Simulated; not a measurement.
# Li2I2Se4, r2SCAN: a self-consistent calculation at fixed positions

Program: an electronic-structure code (development build), plane waves with its own PAW datasets. The cell is a known structure type with other elements put in, then strained and with its atoms displaced. It was generated, and needn't be a real material.

## Input

Lengths are in Å, energies in eV and positions fractional. Keys for the starting density, mixing and convergence are left out.

```yaml
crystal:
  lattice:
    - [5.918015, 0.009801, 0.04204]
    - [-0.147549, 6.055077, -0.024326]
    - [-0.044644, -0.313039, 6.062102]
  atoms:
    - { symbol: Li, position: [0.29291, 0.711292, 0.06277] }
    - { symbol: Li, position: [0.705019, 0.28092, 0.942463] }
    - { symbol: I, position: [0.194615, 0.251265, 0.476881] }
    - { symbol: I, position: [0.813148, 0.751679, 0.535605] }
    - { symbol: Se, position: [0.223754, 0.724449, 0.510968] }
    - { symbol: Se, position: [0.764318, 0.260145, 0.494258] }
    - { symbol: Se, position: [0.247511, 0.257589, 0.026708] }
    - { symbol: Se, position: [0.738925, 0.739548, 0.987702] }
kpoints:
  mp_grid: { grid: [3, 3, 3], shift: [0.0, 0.0, 0.0] }
magnetization:
  spin_polarized: false
scf:
  occupations: { method: tetrahedron }
  lower_state_search: "off"
hamiltonian:
  pseudopotentials: { kind: paw }
  xc: r2scan
basis:
  ecutwfc: 500
```

## Result

- Free energy: -37378.4754 eV per cell, -4672.3094 eV per atom (its zero depends on the PAW datasets)
- Valence electrons: 104
- k-points at the start of the run: 14
- Spin: not polarised

Electrons near each atom are the smooth valence density's integral over a sphere (radii in Å: Li 1.40, I 1.40, Se 1.40). The spheres may overlap, only waves up to 11 Å⁻¹ are summed, and the values aren't ionic charges.

| Atom | Electrons |
|---|---|
| Li 1 | 2.42 |
| Li 2 | 2.40 |
| I 3 | 14.98 |
| I 4 | 15.00 |
| Se 5 | 15.01 |
| Se 6 | 14.94 |
| Se 7 | 14.89 |
| Se 8 | 14.89 |

Long-wave Fourier components of the smooth valence density, as its integral over the cell times exp(-iG·r), in electrons:

| h k l | d, Å | Re | Im |
|---|---|---|---|
| 0 0 1 | 6.061 | -23.8 | 0.21 |
| 0 1 0 | 6.046 | -5.88 | -0.24 |
| 1 0 0 | 5.917 | 12.0 | -0.13 |
| 0 1 -1 | 4.404 | 8.23 | 0.46 |
| 1 -1 0 | 4.278 | 19.9 | 0.85 |
| 1 0 -1 | 4.237 | -6.48 | -0.08 |
| 1 0 1 | 4.230 | -21.8 | 0.83 |
| 1 1 0 | 4.181 | -19.8 | 1.73 |
| 0 1 1 | 4.167 | -7.05 | 0.49 |
| 1 -1 1 | 3.559 | 26.1 | 0.23 |
| 1 1 -1 | 3.507 | -20.7 | -4.35 |
| 1 -1 -1 | 3.434 | 21.1 | 1.48 |
| 1 1 1 | 3.380 | -23.7 | -3.03 |
| 0 0 2 | 3.030 | 64.4 | -4.22 |

This state isn't known to be the ground state.
